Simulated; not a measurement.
# CsEuCl3, PBE with spin-orbit coupling: a self-consistent calculation at fixed positions

Program: an electronic-structure code (development build), plane waves with its own PAW datasets. The cell matches entry 2101581 of the Crystallography Open Database, at 1.044 times its volume per atom.

## Input

Lengths are in Å, energies in eV and positions fractional. Keys for the starting density, mixing and convergence are left out.

```yaml
crystal:
  lattice:
    - [5.66893408, 0.0, 0.0]
    - [0.0, 5.66893408, 0.0]
    - [0.0, 0.0, 5.70038307]
  atoms:
    - { symbol: Cs, position: [0.0, 0.0, 0.0] }
    - { symbol: Eu, position: [0.5, 0.5, 0.512], spin: 7, spin_axis: [1.0, 0.0, 0.0] }
    - { symbol: Cl, position: [0.5, 0.5, 0.974] }
    - { symbol: Cl, position: [0.0, 0.5, 0.5] }
    - { symbol: Cl, position: [0.5, 0.0, 0.5] }
kpoints:
  mp_grid: { grid: [3, 3, 3], shift: [0.5, 0.5, 0.5] }
magnetization:
  noncollinear: true
  spin_orbit: true
scf:
  occupations: { method: fermi_dirac, width: 0.0127 }
hamiltonian:
  pseudopotentials: { kind: paw_fr }
  xc: pbe
basis:
  ecutwfc: 420
```

## Result

- Free energy: -17700.4242 eV per cell, -3540.0848 eV per atom (its zero depends on the PAW datasets)
- Energy extrapolated to zero smearing: -17700.4242 eV per cell
- Valence electrons: 47
- k-points at the start of the run: 12
- Spin: spinor wavefunctions
- Total spin moment of the cell: about (7.0, 0.0, 0.0) μB

Electrons near each atom are the smooth valence density's integral over a sphere (radii in Å: Cs 1.40, Eu 1.40, Cl 1.28). The spheres may overlap, only waves up to 11 Å⁻¹ are summed, and the values aren't ionic charges. The spin moments are the program's own, under a smooth weight round each atom that overlaps its neighbours', so an atom can show some of a neighbour's spin and they needn't add up to the total.

| Atom | Electrons | Spin moment (x, y, z), μB |
|---|---|---|
| Cs 1 | 6.67 | 0.00, 0.00, 0.00 |
| Eu 2 | 14.86 | 6.47, 0.00, 0.00 |
| Cl 3 | 6.25 | 0.01, 0.00, 0.00 |
| Cl 4 | 6.24 | 0.00, 0.00, 0.00 |
| Cl 5 | 6.24 | 0.00, 0.00, 0.00 |

Long-wave Fourier components of the smooth valence density, as its integral over the cell times exp(-iG·r), in electrons:

| h k l | d, Å | Re | Im |
|---|---|---|---|
| 0 0 1 | 5.700 | -13.7 | 2.04 |
| 0 1 0 | 5.669 | -13.6 | 0.00 |
| 1 0 0 | 5.669 | -13.6 | 0.00 |
| 0 1 1 | 4.020 | 11.8 | -1.72 |
| 0 1 -1 | 4.020 | 11.8 | 1.72 |
| 1 0 1 | 4.020 | 11.8 | -1.72 |
| 1 0 -1 | 4.020 | 11.8 | 1.72 |
| 1 1 0 | 4.008 | 11.8 | 0.00 |
| 1 -1 0 | 4.008 | 11.8 | 0.00 |
| 1 1 1 | 3.279 | 4.95 | 1.46 |
| 1 1 -1 | 3.279 | 4.95 | -1.46 |
| 1 -1 1 | 3.279 | 4.95 | 1.46 |
| 1 -1 -1 | 3.279 | 4.95 | -1.46 |
| 0 0 2 | 2.850 | 21.7 | -0.32 |

This state isn't known to be the ground state.
